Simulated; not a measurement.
# MgCs2, r2SCAN: a self-consistent calculation at fixed positions

Program: an electronic-structure code (development build), plane waves with its own PAW datasets. The cell is a known structure type with other elements put in, then strained and with its atoms displaced. It was generated, and needn't be a real material.

## Input

Lengths are in Å, energies in eV and positions fractional. Keys for the starting density, mixing and convergence are left out.

```yaml
crystal:
  lattice:
    - [4.202902, -0.000112, 0.016517]
    - [-2.101548, 3.649808, 0.0051]
    - [0.027286, 0.025482, 6.94204]
  atoms:
    - { symbol: Mg, position: [0.076289, 0.019846, 0.00832] }
    - { symbol: Cs, position: [0.340704, 0.60136, 0.711696] }
    - { symbol: Cs, position: [0.71574, 0.301206, 0.263759] }
kpoints:
  mp_grid: { grid: [5, 5, 3], shift: [0.0, 0.0, 0.0] }
magnetization:
  spin_polarized: false
scf:
  occupations: { method: methfessel_paxton, width: 0.0343 }
  lower_state_search: "off"
hamiltonian:
  pseudopotentials: { kind: paw }
  xc: r2scan
basis:
  ecutwfc: 500
```

## Result

- Free energy: -13294.2007 eV per cell, -4431.4002 eV per atom (its zero depends on the PAW datasets)
- Energy extrapolated to zero smearing: -13294.2005 eV per cell
- Valence electrons: 28
- k-points at the start of the run: 38
- Spin: not polarised

Electrons near each atom are the smooth valence density's integral over a sphere (radii in Å: Mg 1.40, Cs 1.40). The spheres may overlap, only waves up to 11 Å⁻¹ are summed, and the values aren't ionic charges.

| Atom | Electrons |
|---|---|
| Mg 1 | 9.08 |
| Cs 2 | 6.74 |
| Cs 3 | 6.77 |

Long-wave Fourier components of the smooth valence density, as its integral over the cell times exp(-iG·r), in electrons:

| h k l | d, Å | Re | Im |
|---|---|---|---|
| 0 0 1 | 6.942 | 6.98 | -0.68 |
| 0 1 0 | 3.650 | 3.07 | -2.35 |
| 1 -1 0 | 3.642 | 3.47 | -0.66 |
| 1 0 0 | 3.642 | 3.73 | -3.03 |
| 0 0 2 | 3.471 | 0.46 | -1.86 |
| 0 1 1 | 3.240 | 2.81 | -3.00 |
| 1 0 1 | 3.239 | 12.8 | -4.37 |
| 1 -1 1 | 3.229 | 2.06 | -0.88 |
| 1 -1 -1 | 3.221 | 12.3 | -5.47 |
| 0 1 -1 | 3.221 | 13.2 | 0.87 |
| 1 0 -1 | 3.211 | 1.14 | -1.58 |
| 1 0 2 | 2.526 | 5.55 | -3.56 |
| 0 1 2 | 2.524 | 9.18 | -0.01 |
| 1 -1 2 | 2.517 | 8.66 | -3.83 |

This state isn't known to be the ground state.
